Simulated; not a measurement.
# Se2K2Cu2, a composed functional: a self-consistent calculation at fixed positions

Program: an electronic-structure code (development build), plane waves with its own PAW datasets. The cell is strained, with displaced atoms. It was generated, and needn't be a real material.

## Input

Lengths are in Å, energies in eV and positions fractional. Keys for the starting density, mixing and convergence are left out.

```yaml
crystal:
  lattice:
    - [4.292988, -0.007354, -0.036974]
    - [-2.152862, 3.693175, -0.037414]
    - [-0.084385, -0.147319, 9.798534]
  atoms:
    - { symbol: Se, position: [0.340148, 0.666695, 0.250772] }
    - { symbol: Se, position: [0.661878, 0.330664, 0.744741] }
    - { symbol: K, position: [0.990796, 0.990775, 0.999402] }
    - { symbol: K, position: [0.978229, 0.992658, 0.4951] }
    - { symbol: Cu, position: [0.32669, 0.665632, 0.751653], spin: 1.0 }
    - { symbol: Cu, position: [0.653992, 0.320348, 0.244681], spin: 1.0 }
kpoints:
  mp_grid: { grid: [3, 3, 1], shift: [0, 0, 0] }
magnetization:
  spin_polarized: true
scf:
  occupations: { method: gaussian, width: 0.154 }
hamiltonian:
  pseudopotentials: { kind: paw }
  xc:
    exchange: pbe
    correlation: pbe
    exx: { coeff: 0.121, omega: 0.279 }
basis:
  ecutwfc: 420
```

## Result

The hybrid ran on the mesh above. Its free energy and density were then corrected to a 5×5×2 mesh, by adding the change that a PBE run showed between the two meshes.

- Free energy: -27269.7016 eV per cell, -4544.9503 eV per atom (its zero depends on the PAW datasets)
- Valence electrons: 88
- k-points at the start of the run: 5
- Spin: collinear, with every site's spin moment under 0.01 μB

Electrons near each atom are the smooth valence density's integral over a sphere (radii in Å: Se 1.40, K 1.40, Cu 1.40). The spheres may overlap, only waves up to 11 Å⁻¹ are summed, and the values aren't ionic charges.

| Atom | Electrons |
|---|---|
| Se 1 | 15.13 |
| Se 2 | 15.12 |
| K 3 | 7.81 |
| K 4 | 7.82 |
| Cu 5 | 18.49 |
| Cu 6 | 18.49 |

Long-wave Fourier components of the smooth valence density, as the integral over the cell of the density times exp(-iG·r), in electrons:

| h k l | d, Å | Re | Im |
|---|---|---|---|
| 0 0 1 | 9.794 | 0.23 | -0.21 |
| 0 0 2 | 4.897 | -47.8 | -1.08 |
| 1 -1 0 | 3.716 | -16.2 | 0.45 |
| 1 0 0 | 3.704 | -17.6 | 0.25 |
| 0 1 0 | 3.688 | -15.0 | -0.13 |
| 1 0 -1 | 3.499 | -6.34 | -2.04 |
| 0 1 -1 | 3.486 | 6.49 | 1.22 |
| 1 -1 1 | 3.475 | -5.61 | -1.44 |
| 1 -1 -1 | 3.474 | 5.41 | 0.37 |
| 1 0 1 | 3.430 | 6.22 | 1.13 |
| 0 1 1 | 3.418 | -6.70 | -1.15 |
| 0 0 3 | 3.265 | -0.68 | -0.45 |
| 1 0 -2 | 2.998 | 34.9 | 0.79 |
| 0 1 -2 | 2.990 | 36.2 | 0.26 |

This state isn't known to be the ground state.
